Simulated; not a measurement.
# CsCd4As3, a composed functional: a self-consistent calculation at fixed positions

Program: an electronic-structure code (development build), plane waves with its own PAW datasets. The cell is strained, with displaced atoms. It was generated, and needn't be a real material.

## Input

Lengths are in Å, energies in eV and positions fractional. Keys for the starting density, mixing and convergence are left out.

```yaml
crystal:
  lattice:
    - [4.500865, -0.003071, 0.039577]
    - [-0.003071, 4.525877, -0.027523]
    - [0.09489, -0.065989, 10.778453]
  atoms:
    - { symbol: Cs, position: [0.997923, 0.990035, 0.500008] }
    - { symbol: Cd, position: [0.001936, 0.464913, 0.162895] }
    - { symbol: Cd, position: [0.449345, 0.979033, 0.165535] }
    - { symbol: Cd, position: [0.02947, 0.478567, 0.835309] }
    - { symbol: Cd, position: [0.536468, 0.005875, 0.839287] }
    - { symbol: As, position: [0.521135, 0.497733, 0.288968] }
    - { symbol: As, position: [0.538277, 0.52365, 0.680597] }
    - { symbol: As, position: [0.972737, 0.028288, 0.015066] }
kpoints:
  mp_grid: { grid: [4, 4, 2], shift: [0.0, 0.0, 0.0] }
magnetization:
  spin_polarized: false
scf:
  occupations: { method: gaussian, width: 0.0122 }
  lower_state_search: "off"
hamiltonian:
  pseudopotentials: { kind: paw }
  xc: { exchange: { slater: 0.42, rpw86: 0.58 }, correlation: pbe }
basis:
  ecutwfc: 420
```

## Result

- Free energy: -52888.0530 eV per cell, -6611.0066 eV per atom (its zero depends on the PAW datasets)
- Energy extrapolated to zero smearing: -52888.0530 eV per cell
- Valence electrons: 134
- k-points at the start of the run: 20
- Spin: not polarised

Electrons near each atom are the smooth valence density's integral over a sphere (radii in Å: Cs 1.40, Cd 1.40, As 1.40). The spheres may overlap, only waves up to 11 Å⁻¹ are summed, and the values aren't ionic charges.

| Atom | Electrons |
|---|---|
| Cs 1 | 6.66 |
| Cd 2 | 18.87 |
| Cd 3 | 18.81 |
| Cd 4 | 18.67 |
| Cd 5 | 18.68 |
| As 6 | 14.10 |
| As 7 | 13.91 |
| As 8 | 14.10 |

Long-wave Fourier components of the smooth valence density, as its integral over the cell times exp(-iG·r), in electrons:

| h k l | d, Å | Re | Im |
|---|---|---|---|
| 0 0 1 | 10.777 | 36.5 | -2.47 |
| 0 0 2 | 5.388 | -33.3 | -6.03 |
| 0 1 0 | 4.526 | -6.91 | -4.46 |
| 1 0 0 | 4.500 | -5.98 | 2.14 |
| 0 1 -1 | 4.191 | 16.0 | -4.68 |
| 1 0 1 | 4.179 | 9.25 | -2.16 |
| 0 1 1 | 4.155 | 14.3 | -5.95 |
| 1 0 -1 | 4.127 | 21.0 | -1.46 |
| 0 0 3 | 3.592 | -34.5 | 3.07 |
| 0 1 -2 | 3.486 | 29.3 | -2.45 |
| 1 0 2 | 3.484 | 27.3 | 0.98 |
| 0 1 2 | 3.445 | 33.1 | 0.68 |
| 1 0 -2 | 3.425 | 33.2 | 1.17 |
| 1 -1 0 | 3.193 | -20.3 | 8.63 |

This state isn't known to be the ground state.
